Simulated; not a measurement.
# Pb8, PBE: a self-consistent calculation at fixed positions

Program: an electronic-structure code (development build), plane waves with its own PAW datasets. The cell is strained, with displaced atoms. It was generated, and needn't be a real material.

## Input

Lengths are in Å, energies in eV and positions fractional. Keys for the starting density, mixing and convergence are left out.

```yaml
crystal:
  lattice:
    - [-2.55132, 4.915634, 2.459977]
    - [5.010045, -0.05938, 4.946119]
    - [4.945684, 4.834665, 0.004981]
  atoms:
    - { symbol: Pb, position: [0.022507, 0.01882, 0.982611] }
    - { symbol: Pb, position: [0.966838, 0.963864, 0.491898] }
    - { symbol: Pb, position: [0.955073, 0.473994, 0.026524] }
    - { symbol: Pb, position: [0.025682, 0.509332, 0.506091] }
    - { symbol: Pb, position: [0.497194, 0.763176, 0.01673] }
    - { symbol: Pb, position: [0.517841, 0.744547, 0.517483] }
    - { symbol: Pb, position: [0.485777, 0.245573, 0.988936] }
    - { symbol: Pb, position: [0.522078, 0.233514, 0.473193] }
kpoints:
  mp_grid: { grid: [3, 3, 3], shift: [0.5, 0.5, 0.0] }
magnetization:
  spin_polarized: false
scf:
  occupations: { method: fermi_dirac }
  lower_state_search: "off"
hamiltonian:
  pseudopotentials: { kind: paw }
  xc: pbe
basis:
  ecutwfc: 420
```

## Result

- Free energy: -95250.6758 eV per cell, -11906.3345 eV per atom (its zero depends on the PAW datasets)
- Energy extrapolated to zero smearing: -95250.6049 eV per cell
- Valence electrons: 112
- k-points at the start of the run: 14
- Spin: not polarised

Electrons near each atom are the smooth valence density's integral over a sphere (radii in Å: Pb 1.40). The spheres may overlap, only waves up to 11 Å⁻¹ are summed, and the values aren't ionic charges.

| Atom | Electrons |
|---|---|
| Pb 1 | 11.98 |
| Pb 2 | 12.02 |
| Pb 3 | 11.99 |
| Pb 4 | 11.98 |
| Pb 5 | 11.97 |
| Pb 6 | 12.00 |
| Pb 7 | 11.98 |
| Pb 8 | 12.00 |

Long-wave Fourier components of the smooth valence density, as its integral over the cell times exp(-iG·r), in electrons:

| h k l | d, Å | Re | Im |
|---|---|---|---|
| 0 1 1 | 5.979 | -0.32 | -4.92 |
| 0 1 0 | 5.976 | 1.89 | 0.06 |
| 1 0 0 | 5.739 | -0.73 | 3.75 |
| 0 0 1 | 5.660 | -0.07 | -1.86 |
| 1 0 1 | 4.889 | 0.40 | -2.53 |
| 1 -1 0 | 4.589 | -1.24 | -0.44 |
| 1 1 1 | 4.496 | 0.76 | -11.9 |
| 1 -1 -1 | 3.857 | 1.69 | -4.77 |
| 1 1 0 | 3.800 | -2.10 | -0.46 |
| 0 2 1 | 3.519 | 0.78 | 1.49 |
| 1 0 -1 | 3.507 | -1.28 | -2.54 |
| 1 -1 1 | 3.330 | -0.48 | 0.00 |
| 0 1 2 | 3.326 | 8.49 | 6.39 |
| 0 1 -1 | 3.325 | 1.53 | -6.06 |

This state isn't known to be the ground state.
